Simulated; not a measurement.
# Cs2Cu2Br6, r2SCAN: a self-consistent calculation at fixed positions

Program: an electronic-structure code (development build), plane waves with its own PAW datasets. The cell is a known structure type with other elements put in, at an estimated volume. It was generated, and needn't be a real material.

## Input

Lengths are in Å, energies in eV and positions fractional. Keys for the starting density, mixing and convergence are left out.

```yaml
crystal:
  lattice:
    - [3.746884, 6.489791, 0.0]
    - [-3.746884, 6.489791, 0.0]
    - [0.0, 0.0, 6.219979]
  atoms:
    - { symbol: Cs, position: [0.3333, 0.3334, 0.75] }
    - { symbol: Cs, position: [0.6666, 0.6667, 0.25] }
    - { symbol: Cu, position: [0.0, 0.0, 0.0] }
    - { symbol: Cu, position: [0.0, 0.0, 0.5] }
    - { symbol: Br, position: [0.15432, 0.15432, 0.25] }
    - { symbol: Br, position: [0.84568, 0.30864, 0.75] }
    - { symbol: Br, position: [0.69136, 0.15432, 0.25] }
    - { symbol: Br, position: [0.84568, 0.84568, 0.75] }
    - { symbol: Br, position: [0.15432, 0.69136, 0.25] }
    - { symbol: Br, position: [0.30864, 0.84568, 0.75] }
kpoints:
  mp_grid: { grid: [3, 3, 3], shift: [0.0, 0.0, 0.0] }
magnetization:
  spin_polarized: false
scf:
  occupations: { method: fermi_dirac }
  lower_state_search: "off"
hamiltonian:
  pseudopotentials: { kind: paw }
  xc: r2scan
basis:
  ecutwfc: 500
```

## Result

- Free energy: -41402.0946 eV per cell, -4140.2095 eV per atom (its zero depends on the PAW datasets)
- Energy extrapolated to zero smearing: -41401.9400 eV per cell
- Valence electrons: 98
- k-points at the start of the run: 8
- Spin: not polarised

Electrons near each atom are the smooth valence density's integral over a sphere (radii in Å: Cs 1.40, Cu 1.40, Br 1.40). The spheres may overlap, only waves up to 11 Å⁻¹ are summed, and the values aren't ionic charges.

| Atom | Electrons |
|---|---|
| Cs 1 | 6.69 |
| Cs 2 | 6.69 |
| Cu 3 | 18.39 |
| Cu 4 | 18.39 |
| Br 5 | 6.13 |
| Br 6 | 6.13 |
| Br 7 | 6.13 |
| Br 8 | 6.13 |
| Br 9 | 6.13 |
| Br 10 | 6.13 |

Long-wave Fourier components of the smooth valence density, as the integral over the cell of the density times exp(-iG·r), in electrons:

| h k l | d, Å | Re | Im |
|---|---|---|---|
| 0 1 0 | 6.490 | 37.6 | 0.00 |
| 1 0 0 | 6.490 | 37.6 | 0.00 |
| 1 1 0 | 6.490 | 37.6 | 0.00 |
| 0 1 1 | 4.490 | 2.29 | 0.00 |
| 0 1 -1 | 4.490 | -2.29 | 0.00 |
| 1 0 1 | 4.490 | 2.29 | 0.00 |
| 1 0 -1 | 4.490 | -2.29 | 0.00 |
| 1 1 1 | 4.490 | -2.29 | 0.00 |
| 1 1 -1 | 4.490 | 2.29 | 0.00 |
| 1 -1 0 | 3.747 | 32.3 | 0.01 |
| 1 2 0 | 3.747 | 32.3 | 0.00 |
| 2 1 0 | 3.747 | 32.3 | 0.00 |
| 0 2 0 | 3.245 | 16.9 | 0.00 |
| 2 0 0 | 3.245 | 16.9 | 0.00 |

This state isn't known to be the ground state.
